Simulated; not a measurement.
# GeMnNi2, PBEsol: a self-consistent calculation at fixed positions

Program: an electronic-structure code (development build), plane waves with its own PAW datasets. The cell is a known structure type with other elements put in, then strained and with its atoms displaced. It was generated, and needn't be a real material.

## Input

Lengths are in Å, energies in eV and positions fractional. Keys for the starting density, mixing and convergence are left out.

```yaml
crystal:
  lattice:
    - [-0.001987, 2.823735, 2.827175]
    - [2.829555, -0.003489, 2.828678]
    - [2.829758, 2.825441, -0.003692]
  atoms:
    - { symbol: Ge, position: [0.492959, 0.482849, 0.484808] }
    - { symbol: Mn, position: [0.970751, 0.979218, 0.062348] }
    - { symbol: Ni, position: [0.23681, 0.213195, 0.288803] }
    - { symbol: Ni, position: [0.7537, 0.787479, 0.746461] }
kpoints:
  mp_grid: { grid: [6, 6, 6], shift: [0.5, 0.5, 0.0] }
magnetization:
  spin_polarized: false
scf:
  occupations: { method: fermi_dirac, width: 0.0449 }
  lower_state_search: "off"
hamiltonian:
  pseudopotentials: { kind: paw }
  xc: pbesol
basis:
  ecutwfc: 420
```

## Result

- Free energy: -19731.7751 eV per cell, -4932.9438 eV per atom (its zero depends on the PAW datasets)
- Energy extrapolated to zero smearing: -19731.7430 eV per cell
- Valence electrons: 65
- k-points at the start of the run: 108
- Spin: not polarised

Electrons near each atom are the smooth valence density's integral over a sphere (radii in Å: Ge 1.40, Mn 1.40, Ni 1.38). The spheres may overlap, only waves up to 11 Å⁻¹ are summed, and the values aren't ionic charges.

| Atom | Electrons |
|---|---|
| Ge 1 | 13.39 |
| Mn 2 | 14.97 |
| Ni 3 | 18.10 |
| Ni 4 | 18.14 |

Long-wave Fourier components of the smooth valence density, as the integral over the cell of the density times exp(-iG·r), in electrons:

| h k l | d, Å | Re | Im |
|---|---|---|---|
| 0 0 1 | 3.269 | -3.69 | -4.76 |
| 0 1 0 | 3.268 | 7.39 | 0.32 |
| 1 0 0 | 3.266 | 2.17 | 1.60 |
| 1 1 1 | 3.263 | -3.20 | -2.98 |
| 0 1 1 | 2.831 | -7.34 | 2.27 |
| 1 1 0 | 2.830 | -6.62 | 3.86 |
| 1 0 1 | 2.826 | -7.24 | 1.36 |
| 1 0 -1 | 2.002 | 33.9 | 6.56 |
| 0 1 -1 | 2.002 | 33.1 | 5.92 |
| 1 -1 0 | 2.001 | 35.2 | 0.59 |
| 1 2 1 | 2.001 | 33.5 | 1.27 |
| 1 1 2 | 1.999 | 34.0 | -4.95 |
| 2 1 1 | 1.998 | 34.8 | 1.79 |
| 1 1 -1 | 1.707 | 5.70 | 4.71 |

This state isn't known to be the ground state. Spin polarisation was switched off, and a magnetic state may lie much lower.
